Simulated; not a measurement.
# F6PdZn, PBE: a self-consistent calculation at fixed positions

Program: an electronic-structure code (development build), plane waves with its own PAW datasets. The cell matches entry 1537400 of the Crystallography Open Database, at 0.987 times its volume per atom.

## Input

Lengths are in Å, energies in eV and positions fractional. Keys for the starting density, mixing and convergence are left out.

```yaml
crystal:
  lattice:
    - [2.464115, 4.267966, 0.0]
    - [-2.464115, 4.267966, 0.0]
    - [0.0, -2.845311, 4.54326]
  atoms:
    - { symbol: F, position: [0.244, 0.624, 0.775] }
    - { symbol: F, position: [0.907, 0.244, 0.775] }
    - { symbol: F, position: [0.624, 0.907, 0.775] }
    - { symbol: F, position: [0.756, 0.376, 0.225] }
    - { symbol: F, position: [0.093, 0.756, 0.225] }
    - { symbol: F, position: [0.376, 0.093, 0.225] }
    - { symbol: Pd, position: [0.0, 0.0, 0.0] }
    - { symbol: Zn, position: [0.5, 0.5, 0.5] }
kpoints:
  mp_grid: { grid: [5, 5, 4], shift: [0.0, 0.0, 0.0] }
magnetization:
  spin_polarized: false
scf:
  occupations: { method: fermi_dirac }
  lower_state_search: "off"
hamiltonian:
  pseudopotentials: { kind: paw }
  xc: pbe
basis:
  ecutwfc: 420
```

## Result

- Free energy: -15138.0137 eV per cell, -1892.2517 eV per atom (its zero depends on the PAW datasets)
- Energy extrapolated to zero smearing: -15138.0137 eV per cell
- Valence electrons: 72
- k-points at the start of the run: 51
- Spin: not polarised

Electrons near each atom are the smooth valence density's integral over a sphere (radii in Å: F 0.96, Pd 1.40, Zn 1.40). The spheres may overlap, only waves up to 11 Å⁻¹ are summed, and the values aren't ionic charges.

| Atom | Electrons |
|---|---|
| F 1 | 6.75 |
| F 2 | 6.75 |
| F 3 | 6.75 |
| F 4 | 6.75 |
| F 5 | 6.75 |
| F 6 | 6.75 |
| Pd 7 | 18.96 |
| Zn 8 | 11.32 |

Long-wave Fourier components of the smooth valence density, as its integral over the cell times exp(-iG·r), in electrons:

| h k l | d, Å | Re | Im |
|---|---|---|---|
| 0 0 1 | 4.543 | 10.4 | 0.00 |
| 0 1 0 | 4.073 | 6.08 | 0.00 |
| 1 0 0 | 4.073 | 6.08 | 0.00 |
| 1 1 -1 | 4.073 | 6.08 | 0.00 |
| 0 1 -1 | 3.617 | 25.0 | 0.00 |
| 1 0 -1 | 3.617 | 25.0 | 0.00 |
| 1 1 0 | 3.617 | 25.0 | 0.00 |
| 0 1 1 | 2.663 | 15.7 | 0.00 |
| 1 0 1 | 2.663 | 15.7 | 0.00 |
| 1 1 -2 | 2.663 | 15.7 | 0.00 |
| 1 -1 0 | 2.464 | 3.10 | 0.00 |
| 1 2 -1 | 2.464 | 3.10 | 0.00 |
| 2 1 -1 | 2.464 | 3.10 | 0.00 |
| 0 1 -2 | 2.297 | 0.94 | 0.00 |

This state isn't known to be the ground state.
